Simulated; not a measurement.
# As4Pa2, a composed functional: a self-consistent calculation at fixed positions

Program: an electronic-structure code (development build), plane waves with its own PAW datasets. The cell matches entry 8000223 of the Crystallography Open Database, at 0.987 times its volume per atom.

## Input

Lengths are in Å, energies in eV and positions fractional. Keys for the starting density, mixing and convergence are left out.

```yaml
crystal:
  lattice:
    - [3.950363, 0.0, 0.0]
    - [0.0, 3.950363, 0.0]
    - [0.0, 0.0, 8.090877]
  atoms:
    - { symbol: As, position: [0.0, 0.5, 0.33] }
    - { symbol: As, position: [0.5, 0.0, 0.67] }
    - { symbol: As, position: [0.0, 0.0, 0.0] }
    - { symbol: As, position: [0.5, 0.5, 0.0] }
    - { symbol: Pa, position: [0.0, 0.5, 0.735] }
    - { symbol: Pa, position: [0.5, 0.0, 0.265] }
kpoints:
  mp_grid: { grid: [3, 3, 2], shift: [0, 0, 0] }
magnetization:
  spin_polarized: false
scf:
  occupations: { method: fermi_dirac }
hamiltonian:
  pseudopotentials: { kind: paw }
  xc:
    exchange: pbe
    correlation: pbe
    exx: { coeff: 0.448, omega: 0.291 }
basis:
  ecutwfc: 420
```

## Result

The hybrid ran on the mesh above. Its free energy and density were then corrected to a 5×5×3 mesh, by adding the change that a PBE run showed between the two meshes.

- Free energy: -46738.2600 eV per cell, -7789.7100 eV per atom (its zero depends on the PAW datasets)
- Valence electrons: 86
- k-points at the start of the run: 6
- Spin: not polarised

Electrons near each atom are the smooth valence density's integral over a sphere (radii in Å: As 1.40, Pa 1.40). The spheres may overlap, only waves up to 11 Å⁻¹ are summed, and the values aren't ionic charges.

| Atom | Electrons |
|---|---|
| As 1 | 14.35 |
| As 2 | 14.35 |
| As 3 | 14.26 |
| As 4 | 14.26 |
| Pa 5 | 9.60 |
| Pa 6 | 9.60 |

Long-wave Fourier components of the smooth valence density, as its integral over the cell times exp(-iG·r), in electrons:

| h k l | d, Å | Re | Im |
|---|---|---|---|
| 0 0 1 | 8.091 | 12.5 | 0.00 |
| 0 0 2 | 4.045 | -2.95 | 0.00 |
| 0 1 1 | 3.550 | 0.00 | 7.75 |
| 0 1 -1 | 3.550 | 0.00 | -7.75 |
| 1 0 1 | 3.550 | 0.00 | -7.75 |
| 1 0 -1 | 3.550 | 0.00 | 7.75 |
| 0 1 2 | 2.826 | 0.00 | -15.1 |
| 0 1 -2 | 2.826 | 0.00 | 15.1 |
| 1 0 2 | 2.826 | 0.00 | 15.1 |
| 1 0 -2 | 2.826 | 0.00 | -15.1 |
| 1 1 0 | 2.793 | -7.76 | 0.00 |
| 1 -1 0 | 2.793 | -7.76 | 0.00 |
| 0 0 3 | 2.697 | 39.1 | 0.00 |
| 1 1 1 | 2.640 | 27.8 | 0.00 |

This state isn't known to be the ground state.
